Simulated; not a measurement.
# Re, a composed functional: a self-consistent calculation at fixed positions

Program: an electronic-structure code (development build), plane waves with its own PAW datasets. The system is an isolated atom, molecule or cluster in a periodic box.

## Input

Lengths are in Å, energies in eV and positions fractional. Keys for the starting density, mixing and convergence are left out.

```yaml
crystal:
  lattice:
    - [7.765158, 0.0, 0.0]
    - [0.0, 7.663635, 0.0]
    - [0.0, 0.0, 8.295058]
  atoms:
    - { symbol: Re, position: [0.5, 0.5, 0.5], spin: 5.0 }
kpoints:
  mp_grid: { grid: [1, 1, 1], shift: [0, 0, 0] }
magnetization:
  spin_polarized: true
scf:
  occupations: { method: fermi_dirac }
hamiltonian:
  pseudopotentials: { kind: paw }
  xc:
    exchange: pbe
    correlation: pbe
    exx: { coeff: 0.485, omega: 0.305 }
basis:
  ecutwfc: 420
```

## Result

- Free energy: -10864.2011 eV per cell, -10864.2011 eV per atom (its zero depends on the PAW datasets)
- Energy extrapolated to zero smearing: -10864.2011 eV per cell
- Valence electrons: 15
- k-points at the start of the run: 1
- Spin: collinear
- Total spin moment of the cell: about 5.0 μB

Electrons near each atom are the smooth valence density's integral over a sphere (radii in Å: Re 1.40). The spheres may overlap, only waves up to 11 Å⁻¹ are summed, and the values aren't ionic charges. The spin moments are the program's own, from other spheres that don't overlap.

| Atom | Electrons | Spin moment, μB |
|---|---|---|
| Re 1 | 12.93 | 5.02 |

Long-wave Fourier components of the smooth valence density, as its integral over the cell times exp(-iG·r), in electrons:

| h k l | d, Å | Re | Im |
|---|---|---|---|
| 0 0 1 | 8.295 | -13.6 | 0.00 |
| 1 0 0 | 7.765 | -13.4 | 0.00 |
| 0 1 0 | 7.664 | -13.4 | 0.00 |
| 1 0 1 | 5.669 | 12.3 | 0.00 |
| 1 0 -1 | 5.669 | 12.3 | 0.00 |
| 0 1 1 | 5.629 | 12.3 | 0.00 |
| 0 1 -1 | 5.629 | 12.3 | 0.00 |
| 1 1 0 | 5.455 | 12.1 | 0.00 |
| 1 -1 0 | 5.455 | 12.1 | 0.00 |
| 1 1 1 | 4.558 | -11.2 | 0.00 |
| 1 1 -1 | 4.558 | -11.2 | 0.00 |
| 1 -1 1 | 4.558 | -11.2 | 0.00 |
| 1 -1 -1 | 4.558 | -11.2 | 0.00 |
| 0 0 2 | 4.147 | 10.6 | 0.00 |

This state isn't known to be the ground state.
